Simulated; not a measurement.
# Cl8Ba4, PBE: a self-consistent calculation at fixed positions

Program: an electronic-structure code (development build), plane waves with its own PAW datasets. The cell is strained, with displaced atoms. It was generated, and needn't be a real material.

## Input

Lengths are in Å, energies in eV and positions fractional. Keys for the starting density, mixing and convergence are left out.

```yaml
crystal:
  lattice:
    - [7.827125, -0.010841, -0.036745]
    - [-0.006521, 4.519114, -0.033226]
    - [-0.044014, -0.066165, 9.15828]
  atoms:
    - { symbol: Cl, position: [0.150104, 0.271662, 0.406207] }
    - { symbol: Cl, position: [0.334778, 0.731545, 0.919265] }
    - { symbol: Cl, position: [0.640273, 0.247149, 0.097013] }
    - { symbol: Cl, position: [0.848544, 0.769226, 0.580832] }
    - { symbol: Ba, position: [0.260437, 0.247062, 0.106145] }
    - { symbol: Ba, position: [0.255096, 0.742533, 0.628608] }
    - { symbol: Ba, position: [0.747025, 0.208805, 0.378258] }
    - { symbol: Ba, position: [0.760096, 0.761172, 0.883228] }
    - { symbol: Cl, position: [0.040483, 0.251918, 0.84084] }
    - { symbol: Cl, position: [0.474148, 0.752555, 0.330465] }
    - { symbol: Cl, position: [0.530812, 0.258021, 0.659647] }
    - { symbol: Cl, position: [0.967067, 0.749213, 0.158856] }
kpoints:
  mp_grid: { grid: [3, 4, 2], shift: [0.0, 0.0, 0.0] }
magnetization:
  spin_polarized: false
scf:
  occupations: { method: fermi_dirac }
  lower_state_search: "off"
hamiltonian:
  pseudopotentials: { kind: paw }
  xc: pbe
basis:
  ecutwfc: 420
```

## Result

- Free energy: -32463.5593 eV per cell, -2705.2966 eV per atom (its zero depends on the PAW datasets)
- Energy extrapolated to zero smearing: -32463.5593 eV per cell
- Valence electrons: 96
- k-points at the start of the run: 14
- Spin: not polarised

Electrons near each atom are the smooth valence density's integral over a sphere (radii in Å: Cl 1.28, Ba 1.40). The spheres may overlap, only waves up to 11 Å⁻¹ are summed, and the values aren't ionic charges.

| Atom | Electrons |
|---|---|
| Cl 1 | 6.28 |
| Cl 2 | 6.34 |
| Cl 3 | 6.32 |
| Cl 4 | 6.30 |
| Ba 5 | 7.40 |
| Ba 6 | 7.37 |
| Ba 7 | 7.41 |
| Ba 8 | 7.36 |
| Cl 9 | 6.26 |
| Cl 10 | 6.25 |
| Cl 11 | 6.24 |
| Cl 12 | 6.24 |

Long-wave Fourier components of the smooth valence density, as the integral over the cell of the density times exp(-iG·r), in electrons:

| h k l | d, Å | Re | Im |
|---|---|---|---|
| 0 0 1 | 9.157 | 1.27 | -0.61 |
| 1 0 0 | 7.827 | -0.40 | -0.66 |
| 1 0 -1 | 5.978 | -0.66 | -2.93 |
| 1 0 1 | 5.922 | 2.31 | -0.67 |
| 0 0 2 | 4.579 | 2.06 | -0.29 |
| 0 1 0 | 4.519 | 0.91 | 0.13 |
| 0 1 -1 | 4.076 | 6.95 | 1.01 |
| 0 1 1 | 4.029 | -8.40 | -0.81 |
| 1 0 -2 | 3.969 | 3.64 | -2.40 |
| 1 0 2 | 3.936 | -1.91 | 1.47 |
| 1 -1 0 | 3.918 | 0.84 | 2.10 |
| 2 0 0 | 3.913 | -8.93 | 0.23 |
| 1 1 0 | 3.908 | -0.31 | 4.50 |
| 1 1 -1 | 3.618 | -3.20 | -1.38 |

This state isn't known to be the ground state.
